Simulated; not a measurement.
# Th2H4, r2SCAN: a self-consistent calculation at fixed positions

Program: an electronic-structure code (development build), plane waves with its own PAW datasets. The cell is disordered. It was generated, and needn't be a real material.

## Input

Lengths are in Å, energies in eV and positions fractional. Keys for the starting density, mixing and convergence are left out.

```yaml
crystal:
  lattice:
    - [4.423344, -0.437773, -0.383344]
    - [-0.87151, 3.702629, -0.757105]
    - [-0.224688, 0.524469, 5.660756]
  atoms:
    - { symbol: Th, position: [0.794351, 0.116816, 0.395356] }
    - { symbol: Th, position: [0.089161, 0.780024, 0.909713] }
    - { symbol: H, position: [0.406632, 0.745625, 0.601757] }
    - { symbol: H, position: [0.39831, 0.408166, 0.061333] }
    - { symbol: H, position: [0.353937, 0.525149, 0.27371] }
    - { symbol: H, position: [0.481077, 0.517264, 0.735589] }
kpoints:
  mp_grid: { grid: [4, 5, 3], shift: [0.5, 0.5, 0.5] }
magnetization:
  spin_polarized: false
scf:
  occupations: { method: methfessel_paxton, width: 0.2477 }
  lower_state_search: "off"
hamiltonian:
  pseudopotentials: { kind: paw }
  xc: r2scan
basis:
  ecutwfc: 500
```

## Result

- Free energy: -26550.5400 eV per cell, -4425.0900 eV per atom (its zero depends on the PAW datasets)
- Energy extrapolated to zero smearing: -26550.5420 eV per cell
- Valence electrons: 28
- k-points at the start of the run: 30
- Spin: not polarised

Electrons near each atom are the smooth valence density's integral over a sphere (radii in Å: Th 1.40, H 0.66). The spheres may overlap, only waves up to 11 Å⁻¹ are summed, and the values aren't ionic charges.

| Atom | Electrons |
|---|---|
| Th 1 | 8.49 |
| Th 2 | 8.52 |
| H 3 | 0.61 |
| H 4 | 0.61 |
| H 5 | 0.61 |
| H 6 | 0.57 |

Long-wave Fourier components of the smooth valence density, as its integral over the cell times exp(-iG·r), in electrons:

| h k l | d, Å | Re | Im |
|---|---|---|---|
| 0 0 1 | 5.579 | 0.34 | -0.35 |
| 1 0 0 | 4.193 | 4.56 | 1.05 |
| 1 0 -1 | 3.668 | -1.51 | -7.56 |
| 0 1 0 | 3.661 | 2.79 | 2.28 |
| 1 -1 0 | 3.330 | -2.40 | 1.29 |
| 0 1 -1 | 3.288 | 2.34 | 6.36 |
| 1 0 1 | 3.106 | 5.12 | -4.07 |
| 0 1 1 | 2.875 | -5.33 | 2.54 |
| 1 -1 -1 | 2.864 | -2.71 | -5.63 |
| 1 -1 1 | 2.854 | 4.60 | -5.35 |
| 0 0 2 | 2.789 | 1.55 | 4.92 |
| 1 0 -2 | 2.531 | 2.91 | -3.10 |
| 1 1 0 | 2.406 | 4.80 | 3.22 |
| 0 1 -2 | 2.393 | 1.47 | -1.74 |

This state isn't known to be the ground state.
